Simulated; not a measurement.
# Lu3Pt3Mg3, a composed functional: a self-consistent calculation at fixed positions

Program: an electronic-structure code (development build), plane waves with its own PAW datasets. The cell is a known structure type with other elements put in, then strained and with its atoms displaced. It was generated, and needn't be a real material.

## Input

Lengths are in Å, energies in eV and positions fractional. Keys for the starting density, mixing and convergence are left out.

```yaml
crystal:
  lattice:
    - [3.599758, 6.238781, -0.003674]
    - [-3.591564, 6.23405, 0.002028]
    - [-0.003141, -0.000523, 3.964178]
  atoms:
    - { symbol: Lu, position: [0.404731, 0.593616, 0.990578] }
    - { symbol: Lu, position: [0.592384, 0.003118, 0.012245] }
    - { symbol: Lu, position: [0.993404, 0.426909, 0.014734] }
    - { symbol: Pt, position: [0.998401, 0.987988, 0.021787] }
    - { symbol: Mg, position: [0.755655, 0.23662, 0.511345] }
    - { symbol: Mg, position: [0.275802, 0.980301, 0.520768] }
    - { symbol: Mg, position: [0.00042, 0.750382, 0.521205] }
    - { symbol: Pt, position: [0.326658, 0.333277, 0.492087] }
    - { symbol: Pt, position: [0.645321, 0.680198, 0.501666] }
kpoints:
  mp_grid: { grid: [2, 2, 3], shift: [0, 0, 0] }
magnetization:
  spin_polarized: false
scf:
  occupations: { method: fermi_dirac }
hamiltonian:
  pseudopotentials: { kind: paw }
  xc:
    exchange: pbe
    correlation: pbe
    exx: [{ coeff: 0.268, omega: 1.083 }, { coeff: 0.126 }]
basis:
  ecutwfc: 420
```

## Result

The hybrid ran on the mesh above. Its free energy and density were then corrected to a 3×3×5 mesh, by adding the change that a PBE run showed between the two meshes.

- Free energy: -87544.6517 eV per cell, -9727.1835 eV per atom (its zero depends on the PAW datasets)
- Valence electrons: 159
- k-points at the start of the run: 8
- Spin: not polarised

Electrons near each atom are the smooth valence density's integral over a sphere (radii in Å: Lu 1.40, Pt 1.40, Mg 1.40). The spheres may overlap, only waves up to 11 Å⁻¹ are summed, and the values aren't ionic charges.

| Atom | Electrons |
|---|---|
| Lu 1 | 22.91 |
| Lu 2 | 22.92 |
| Lu 3 | 22.84 |
| Pt 4 | 17.17 |
| Mg 5 | 9.20 |
| Mg 6 | 9.31 |
| Mg 7 | 9.30 |
| Pt 8 | 17.13 |
| Pt 9 | 17.17 |

Long-wave Fourier components of the smooth valence density, as its integral over the cell times exp(-iG·r), in electrons:

| h k l | d, Å | Re | Im |
|---|---|---|---|
| 1 1 0 | 6.236 | -7.03 | 3.24 |
| 1 0 0 | 6.234 | -8.22 | -0.68 |
| 0 1 0 | 6.226 | -5.47 | 5.07 |
| 0 0 1 | 3.964 | 21.5 | -1.89 |
| 2 1 0 | 3.601 | 5.63 | -16.4 |
| 1 2 0 | 3.597 | 11.4 | 23.6 |
| 1 -1 0 | 3.596 | 1.63 | 23.5 |
| 1 0 -1 | 3.347 | 4.95 | 3.59 |
| 1 1 -1 | 3.346 | 3.16 | 0.14 |
| 0 1 1 | 3.346 | -0.75 | 0.06 |
| 1 1 1 | 3.345 | 4.54 | 5.80 |
| 1 0 1 | 3.343 | 7.45 | -0.37 |
| 0 1 -1 | 3.342 | 4.17 | 2.38 |
| 2 2 0 | 3.118 | 25.8 | 1.01 |

This state isn't known to be the ground state.
